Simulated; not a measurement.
# Co2C2O6, a composed functional +U: a self-consistent calculation at fixed positions

Program: an electronic-structure code (development build), plane waves with its own PAW datasets. The cell matches entry 9007713 of the Crystallography Open Database, at 0.981 times its volume per atom.

## Input

Lengths are in Å, energies in eV and positions fractional. Keys for the starting density, mixing and convergence are left out.

```yaml
crystal:
  lattice:
    - [2.31561831, 1.33692708, 4.95497017]
    - [-2.31561831, 1.33692708, 4.95497017]
    - [0.0, -2.67384423, 4.95497017]
  atoms:
    - { symbol: Co, position: [0.0, 0.0, 0.0] }
    - { symbol: Co, position: [0.5, 0.5, 0.5] }
    - { symbol: C, position: [0.25, 0.25, 0.25] }
    - { symbol: C, position: [0.75, 0.75, 0.75] }
    - { symbol: O, position: [0.9734, 0.25, 0.5266] }
    - { symbol: O, position: [0.5266, 0.9734, 0.25] }
    - { symbol: O, position: [0.25, 0.5266, 0.9734] }
    - { symbol: O, position: [0.0266, 0.75, 0.4734] }
    - { symbol: O, position: [0.4734, 0.0266, 0.75] }
    - { symbol: O, position: [0.75, 0.4734, 0.0266] }
kpoints:
  mp_grid: { grid: [5, 5, 5], shift: [0.0, 0.0, 0.0] }
magnetization:
  spin_polarized: false
scf:
  occupations: { method: fermi_dirac }
  lower_state_search: "off"
hamiltonian:
  pseudopotentials: { kind: paw }
  xc: { exchange: { b88: 0.6, rpbe: 0.4 }, correlation: pbesol }
  hubbard:
    projectors: all-electron-ortho-atomic
    sites: [{ species: Co, l: d, u_eff: 5.03 }]
basis:
  ecutwfc: 420
```

## Result

- Free energy: -14190.8792 eV per cell, -1419.0879 eV per atom (its zero depends on the PAW datasets)
- Energy extrapolated to zero smearing: -14190.7306 eV per cell
- Valence electrons: 78
- k-points at the start of the run: 19
- Spin: not polarised

Electrons near each atom are the smooth valence density's integral over a sphere (radii in Å: Co 1.39, C 1.06, O 0.95). The spheres may overlap, only waves up to 11 Å⁻¹ are summed, and the values aren't ionic charges.

| Atom | Electrons |
|---|---|
| Co 1 | 16.50 |
| Co 2 | 16.50 |
| C 3 | 6.02 |
| C 4 | 6.02 |
| O 5 | 5.98 |
| O 6 | 5.98 |
| O 7 | 5.98 |
| O 8 | 5.98 |
| O 9 | 5.98 |
| O 10 | 5.98 |

Eigenvalues of the Hubbard occupation matrices (for one spin):

- Co 1 3d: 0.39 0.39 0.99 0.99 0.99
- Co 2 3d: 0.39 0.39 0.99 0.99 0.99

Long-wave Fourier components of the smooth valence density, as its integral over the cell times exp(-iG·r), in electrons:

| h k l | d, Å | Re | Im |
|---|---|---|---|
| 1 1 0 | 3.530 | 15.7 | 0.00 |
| 0 1 1 | 3.530 | 15.7 | 0.00 |
| 1 0 1 | 3.530 | 15.7 | 0.00 |
| 1 2 1 | 2.726 | 32.9 | 0.00 |
| 2 1 1 | 2.726 | 32.9 | 0.00 |
| 1 1 2 | 2.726 | 32.9 | 0.00 |
| 2 2 2 | 2.478 | -3.79 | 0.00 |
| 0 1 -1 | 2.316 | 15.1 | 0.00 |
| 1 0 -1 | 2.316 | 15.1 | 0.00 |
| 1 -1 0 | 2.316 | 15.1 | 0.00 |
| 1 2 0 | 2.098 | -14.8 | 0.00 |
| 2 1 0 | 2.098 | 14.8 | 0.00 |
| 0 1 2 | 2.098 | -14.8 | 0.00 |
| 0 2 1 | 2.098 | 14.8 | 0.00 |

A later search on this cell and these settings reached a state 25 meV per atom lower, so the state above isn't the ground state.
